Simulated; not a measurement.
# N6Na2H2, a composed functional: a self-consistent calculation at fixed positions

Program: an electronic-structure code (development build), plane waves with its own PAW datasets. The cell is disordered. It was generated, and needn't be a real material.

## Input

Lengths are in Å, energies in eV and positions fractional. Keys for the starting density, mixing and convergence are left out.

```yaml
crystal:
  lattice:
    - [4.242897, -0.752605, -0.46826]
    - [0.391371, 4.171411, 0.429193]
    - [0.748263, 0.150848, 5.50536]
  atoms:
    - { symbol: "N", position: [0.501993, 0.5988, 0.500889] }
    - { symbol: "N", position: [0.345045, 0.507923, 0.180648] }
    - { symbol: "N", position: [0.143493, 0.821012, 0.285009] }
    - { symbol: "N", position: [0.669157, 0.90643, 0.251498] }
    - { symbol: "N", position: [0.29211, 0.80938, 0.712278] }
    - { symbol: "N", position: [0.31084, 0.135364, 0.040314] }
    - { symbol: Na, position: [0.984937, 0.240142, 0.513062] }
    - { symbol: Na, position: [0.84899, 0.537121, 0.977014] }
    - { symbol: H, position: [0.524753, 0.27746, 0.355491] }
    - { symbol: H, position: [0.551361, 0.211856, 0.74432] }
kpoints:
  mp_grid: { grid: [4, 4, 4], shift: [0.0, 0.0, 0.5] }
magnetization:
  spin_polarized: false
scf:
  occupations: { method: fermi_dirac }
  lower_state_search: "off"
hamiltonian:
  pseudopotentials: { kind: paw }
  xc: { exchange: r2scan, correlation: pbe }
basis:
  ecutwfc: 500
```

## Result

- Free energy: -5296.8444 eV per cell, -529.6844 eV per atom (its zero depends on the PAW datasets)
- Energy extrapolated to zero smearing: -5296.7924 eV per cell
- Valence electrons: 50
- k-points at the start of the run: 32
- Spin: not polarised

Electrons near each atom are the smooth valence density's integral over a sphere (radii in Å: N 1.02, Na 1.40, H 0.66). The spheres may overlap, only waves up to 11 Å⁻¹ are summed, and the values aren't ionic charges.

| Atom | Electrons |
|---|---|
| N 1 | 4.44 |
| N 2 | 4.54 |
| N 3 | 4.41 |
| N 4 | 4.36 |
| N 5 | 4.34 |
| N 6 | 4.38 |
| Na 7 | 8.39 |
| Na 8 | 8.36 |
| H 9 | 0.49 |
| H 10 | 0.47 |

Long-wave Fourier components of the smooth valence density, as its integral over the cell times exp(-iG·r), in electrons:

| h k l | d, Å | Re | Im |
|---|---|---|---|
| 0 0 1 | 5.500 | -0.87 | -7.35 |
| 1 0 0 | 4.314 | 2.02 | -3.45 |
| 0 1 0 | 4.151 | -4.74 | 1.95 |
| 0 1 1 | 3.567 | -2.43 | 1.65 |
| 1 0 1 | 3.451 | -1.98 | 3.56 |
| 1 0 -1 | 3.340 | -0.89 | 0.08 |
| 1 -1 0 | 3.145 | -1.53 | 1.10 |
| 0 1 -1 | 3.107 | -5.80 | 4.24 |
| 1 1 0 | 2.857 | 0.49 | -9.66 |
| 1 -1 -1 | 2.835 | -4.50 | -10.1 |
| 0 0 2 | 2.750 | 7.31 | -2.64 |
| 1 1 1 | 2.671 | -4.68 | 4.33 |
| 1 -1 1 | 2.637 | 1.04 | -18.1 |
| 0 1 2 | 2.460 | -10.1 | -10.7 |

This state isn't known to be the ground state.
